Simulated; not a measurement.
# Fe2Gd2As2, r2SCAN: a self-consistent calculation at fixed positions

Program: an electronic-structure code (development build), plane waves with its own PAW datasets. The cell is a known structure type with other elements put in, at an estimated volume. It was generated, and needn't be a real material.

## Input

Lengths are in Å, energies in eV and positions fractional. Keys for the starting density, mixing and convergence are left out.

```yaml
crystal:
  lattice:
    - [4.281386, 0.0, 0.0]
    - [0.0, 4.281386, 0.0]
    - [0.0, 0.0, 7.19876]
  atoms:
    - { symbol: Fe, position: [0.0, 0.0, 0.0] }
    - { symbol: Fe, position: [0.5, 0.5, 0.0] }
    - { symbol: Gd, position: [0.5, 0.0, 0.76] }
    - { symbol: Gd, position: [0.0, 0.5, 0.24] }
    - { symbol: As, position: [0.5, 0.0, 0.24] }
    - { symbol: As, position: [0.0, 0.5, 0.76] }
kpoints:
  mp_grid: { grid: [4, 4, 3], shift: [0.5, 0.5, 0.5] }
magnetization:
  spin_polarized: false
scf:
  occupations: { method: fermi_dirac, width: 0.0234 }
  lower_state_search: standard
hamiltonian:
  pseudopotentials: { kind: paw }
  xc: r2scan
basis:
  ecutwfc: 500
```

## Result

- Free energy: -37378.3145 eV per cell, -6229.7191 eV per atom (its zero depends on the PAW datasets)
- Energy extrapolated to zero smearing: -37378.2931 eV per cell
- Valence electrons: 98
- k-points at the start of the run: 24 (the crystal's symmetry wasn't imposed)
- Spin: not polarised

Electrons near each atom are the smooth valence density's integral over a sphere (radii in Å: Fe 1.40, Gd 1.40, As 1.40). The spheres may overlap, only waves up to 11 Å⁻¹ are summed, and the values aren't ionic charges.

| Atom | Electrons |
|---|---|
| Fe 1 | 15.65 |
| Fe 2 | 15.65 |
| Gd 3 | 15.97 |
| Gd 4 | 15.97 |
| As 5 | 14.07 |
| As 6 | 14.07 |

Long-wave Fourier components of the smooth valence density, as its integral over the cell times exp(-iG·r), in electrons:

| h k l | d, Å | Re | Im |
|---|---|---|---|
| 0 0 1 | 7.199 | 33.9 | 0.00 |
| 0 1 1 | 3.680 | 0.00 | 1.80 |
| 0 1 -1 | 3.680 | 0.00 | -1.80 |
| 1 0 1 | 3.680 | 0.00 | -1.80 |
| 1 0 -1 | 3.680 | 0.00 | 1.80 |
| 0 0 2 | 3.599 | -21.2 | 0.00 |
| 1 1 0 | 3.027 | -18.4 | 0.00 |
| 1 -1 0 | 3.027 | -18.3 | 0.00 |
| 1 1 1 | 2.791 | 19.5 | 0.00 |
| 1 1 -1 | 2.791 | 19.5 | 0.00 |
| 1 -1 1 | 2.791 | 19.5 | 0.00 |
| 1 -1 -1 | 2.791 | 19.5 | 0.00 |
| 0 1 2 | 2.755 | 0.00 | 0.25 |
| 0 1 -2 | 2.755 | 0.00 | -0.25 |

This state isn't known to be the ground state.
